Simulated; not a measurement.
# Ce4V2P4, PBE: a self-consistent calculation at fixed positions

Program: an electronic-structure code (development build), plane waves with its own PAW datasets. The cell is a known structure type with other elements put in, at an estimated volume. It was generated, and needn't be a real material.

## Input

Lengths are in Å, energies in eV and positions fractional. Keys for the starting density, mixing and convergence are left out.

```yaml
crystal:
  lattice:
    - [4.14482136, 0.0, 0.0]
    - [2.07241068, -7.89983531, 0.0]
    - [0.0, 0.0, -7.24334329]
  atoms:
    - { symbol: Ce, position: [0.70535, 0.5893, 0.53265], spin: 1.0 }
    - { symbol: Ce, position: [0.29465, 0.4107, 0.03265], spin: 1.0 }
    - { symbol: Ce, position: [0.53542, 0.92916, 0.20223], spin: 1.0 }
    - { symbol: Ce, position: [0.46458, 0.07084, 0.70223], spin: 1.0 }
    - { symbol: V, position: [0.90593, 0.18814, 0.35003], spin: 2.0 }
    - { symbol: V, position: [0.09407, 0.81186, 0.85003], spin: 2.0 }
    - { symbol: P, position: [0.93936, 0.12128, 0.9999] }
    - { symbol: P, position: [0.06064, 0.87872, 0.4999] }
    - { symbol: P, position: [0.66727, 0.66546, 0.9285] }
    - { symbol: P, position: [0.33273, 0.33454, 0.4285] }
kpoints:
  mp_grid: { grid: [5, 3, 3], shift: [0.5, 0.0, 0.5] }
magnetization:
  spin_polarized: true
scf:
  occupations: { method: fermi_dirac, width: 0.0871 }
hamiltonian:
  pseudopotentials: { kind: paw }
  xc: pbe
basis:
  ecutwfc: 420
```

## Result

- Free energy: -35159.5705 eV per cell, -3515.9570 eV per atom (its zero depends on the PAW datasets)
- Energy extrapolated to zero smearing: -35159.2651 eV per cell
- Valence electrons: 94
- k-points at the start of the run: 16
- Spin: collinear
- Total spin moment of the cell: about 8.9 μB

Electrons near each atom are the smooth valence density's integral over a sphere (radii in Å: Ce 1.40, V 1.40, P 1.39). The spheres may overlap, only waves up to 11 Å⁻¹ are summed, and the values aren't ionic charges. The spin moments are the program's own, from other spheres that don't overlap.

| Atom | Electrons | Spin moment, μB |
|---|---|---|
| Ce 1 | 9.30 | 0.91 |
| Ce 2 | 9.30 | 0.91 |
| Ce 3 | 9.40 | 0.77 |
| Ce 4 | 9.40 | 0.77 |
| V 5 | 12.14 | 1.77 |
| V 6 | 12.14 | 1.77 |
| P 7 | 4.60 | -0.05 |
| P 8 | 4.60 | -0.05 |
| P 9 | 4.68 | -0.04 |
| P 10 | 4.68 | -0.04 |

Long-wave Fourier components of the smooth valence density, as its integral over the cell times exp(-iG·r), in electrons:

| h k l | d, Å | Re | Im |
|---|---|---|---|
| 0 1 0 | 7.900 | 12.2 | 0.00 |
| 0 1 1 | 5.339 | -14.2 | 5.99 |
| 0 1 -1 | 5.339 | 14.2 | 5.99 |
| 1 0 0 | 4.009 | 2.07 | 0.00 |
| 1 1 0 | 4.009 | 2.07 | 0.00 |
| 0 2 0 | 3.950 | -2.40 | 0.00 |
| 0 0 2 | 3.622 | 3.66 | 10.2 |
| 1 0 1 | 3.508 | 6.60 | -10.5 |
| 1 0 -1 | 3.508 | -6.60 | -10.5 |
| 1 1 1 | 3.508 | -6.60 | 10.5 |
| 1 1 -1 | 3.508 | 6.60 | 10.5 |
| 0 2 1 | 3.468 | 2.05 | 11.6 |
| 0 2 -1 | 3.468 | -2.05 | 11.6 |
| 0 1 2 | 3.292 | -16.4 | 2.83 |

This state isn't known to be the ground state. An open f shell has many self-consistent states, and a run often ends in a higher one.
